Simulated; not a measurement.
# Cs2TeBr6, PBE: a self-consistent calculation at fixed positions

Program: an electronic-structure code (development build), plane waves with its own PAW datasets. The cell matches entry 1541441 of the Crystallography Open Database, at 1.019 times its volume per atom.

## Input

Lengths are in Å, energies in eV and positions fractional. Keys for the starting density, mixing and convergence are left out.

```yaml
crystal:
  lattice:
    - [0.0, 5.478048, 5.478048]
    - [5.478048, 0.0, 5.478048]
    - [5.478048, 5.478048, 0.0]
  atoms:
    - { symbol: Cs, position: [0.25, 0.25, 0.25] }
    - { symbol: Cs, position: [0.75, 0.75, 0.75] }
    - { symbol: Te, position: [0.0, 0.0, 0.0] }
    - { symbol: Br, position: [0.76, 0.24, 0.24] }
    - { symbol: Br, position: [0.24, 0.76, 0.24] }
    - { symbol: Br, position: [0.24, 0.76, 0.76] }
    - { symbol: Br, position: [0.76, 0.24, 0.76] }
    - { symbol: Br, position: [0.24, 0.24, 0.76] }
    - { symbol: Br, position: [0.76, 0.76, 0.24] }
kpoints:
  mp_grid: { grid: [3, 3, 3], shift: [0.0, 0.0, 0.0] }
magnetization:
  spin_polarized: false
scf:
  occupations: { method: fermi_dirac }
  lower_state_search: "off"
hamiltonian:
  pseudopotentials: { kind: paw }
  xc: pbe
basis:
  ecutwfc: 420
```

## Result

- Free energy: -35030.1836 eV per cell, -3892.2426 eV per atom (its zero depends on the PAW datasets)
- Energy extrapolated to zero smearing: -35030.1836 eV per cell
- Valence electrons: 76
- k-points at the start of the run: 4
- Spin: not polarised

Electrons near each atom are the smooth valence density's integral over a sphere (radii in Å: Cs 1.40, Te 1.40, Br 1.40). The spheres may overlap, only waves up to 11 Å⁻¹ are summed, and the values aren't ionic charges.

| Atom | Electrons |
|---|---|
| Cs 1 | 6.68 |
| Cs 2 | 6.68 |
| Te 3 | 13.97 |
| Br 4 | 6.09 |
| Br 5 | 6.09 |
| Br 6 | 6.09 |
| Br 7 | 6.09 |
| Br 8 | 6.09 |
| Br 9 | 6.09 |

Long-wave Fourier components of the smooth valence density, as its integral over the cell times exp(-iG·r), in electrons:

| h k l | d, Å | Re | Im |
|---|---|---|---|
| 0 0 1 | 6.325 | 15.8 | 0.00 |
| 0 1 0 | 6.325 | 15.8 | 0.00 |
| 1 0 0 | 6.325 | 15.8 | 0.00 |
| 1 1 1 | 6.325 | 15.8 | 0.00 |
| 0 1 1 | 5.478 | 11.6 | 0.00 |
| 1 0 1 | 5.478 | 11.6 | 0.00 |
| 1 1 0 | 5.478 | 11.6 | 0.00 |
| 0 1 -1 | 3.874 | 11.8 | 0.00 |
| 1 0 -1 | 3.874 | 11.8 | 0.00 |
| 1 1 2 | 3.874 | 11.8 | 0.00 |
| 1 2 1 | 3.874 | 11.8 | 0.00 |
| 1 -1 0 | 3.874 | 11.8 | 0.00 |
| 2 1 1 | 3.874 | 11.8 | 0.00 |
| 0 1 2 | 3.303 | 9.51 | 0.00 |

This state isn't known to be the ground state.
